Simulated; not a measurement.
# Co2La2Sn2, PBE: a self-consistent calculation at fixed positions

Program: an electronic-structure code (development build), plane waves with its own PAW datasets. The cell is a known structure type with other elements put in, then strained and with its atoms displaced. It was generated, and needn't be a real material.

## Input

Lengths are in Å, energies in eV and positions fractional. Keys for the starting density, mixing and convergence are left out.

```yaml
crystal:
  lattice:
    - [4.470666, -0.007231, 0.038897]
    - [-0.007231, 4.46835, -0.008353]
    - [0.06518, -0.013997, 7.450224]
  atoms:
    - { symbol: Co, position: [0.980314, 0.968807, 0.987389] }
    - { symbol: Co, position: [0.501272, 0.50112, 0.980008] }
    - { symbol: La, position: [0.026904, 0.462029, 0.344614] }
    - { symbol: La, position: [0.58539, 0.041824, 0.675786] }
    - { symbol: Sn, position: [0.005814, 0.55083, 0.840469] }
    - { symbol: Sn, position: [0.438133, 0.000542, 0.155643] }
kpoints:
  mp_grid: { grid: [4, 4, 3], shift: [0.0, 0.0, 0.0] }
magnetization:
  spin_polarized: false
scf:
  occupations: { method: fermi_dirac }
  lower_state_search: "off"
hamiltonian:
  pseudopotentials: { kind: paw }
  xc: pbe
basis:
  ecutwfc: 420
```

## Result

- Free energy: -34801.4857 eV per cell, -5800.2476 eV per atom (its zero depends on the PAW datasets)
- Energy extrapolated to zero smearing: -34801.3516 eV per cell
- Valence electrons: 84
- k-points at the start of the run: 26
- Spin: not polarised

Electrons near each atom are the smooth valence density's integral over a sphere (radii in Å: Co 1.39, La 1.40, Sn 1.40). The spheres may overlap, only waves up to 11 Å⁻¹ are summed, and the values aren't ionic charges.

| Atom | Electrons |
|---|---|
| Co 1 | 16.93 |
| Co 2 | 16.70 |
| La 3 | 8.17 |
| La 4 | 8.22 |
| Sn 5 | 12.72 |
| Sn 6 | 12.48 |

Long-wave Fourier components of the smooth valence density, as its integral over the cell times exp(-iG·r), in electrons:

| h k l | d, Å | Re | Im |
|---|---|---|---|
| 0 0 1 | 7.449 | 36.8 | 4.07 |
| 1 0 0 | 4.470 | 1.50 | -0.23 |
| 0 1 0 | 4.468 | 0.25 | 3.01 |
| 1 0 1 | 3.863 | -7.17 | 5.03 |
| 0 1 -1 | 3.838 | 3.54 | 13.1 |
| 0 1 1 | 3.826 | -1.76 | -1.39 |
| 1 0 -1 | 3.804 | 5.59 | -7.38 |
| 0 0 2 | 3.725 | 13.9 | 6.17 |
| 1 -1 0 | 3.165 | 1.77 | -3.81 |
| 1 1 0 | 3.155 | 2.12 | 6.46 |
| 1 -1 1 | 2.929 | 19.9 | -3.29 |
| 1 1 1 | 2.916 | 11.6 | 5.64 |
| 1 -1 -1 | 2.898 | 20.3 | -6.85 |
| 1 1 -1 | 2.895 | 26.9 | -0.52 |

This state isn't known to be the ground state.
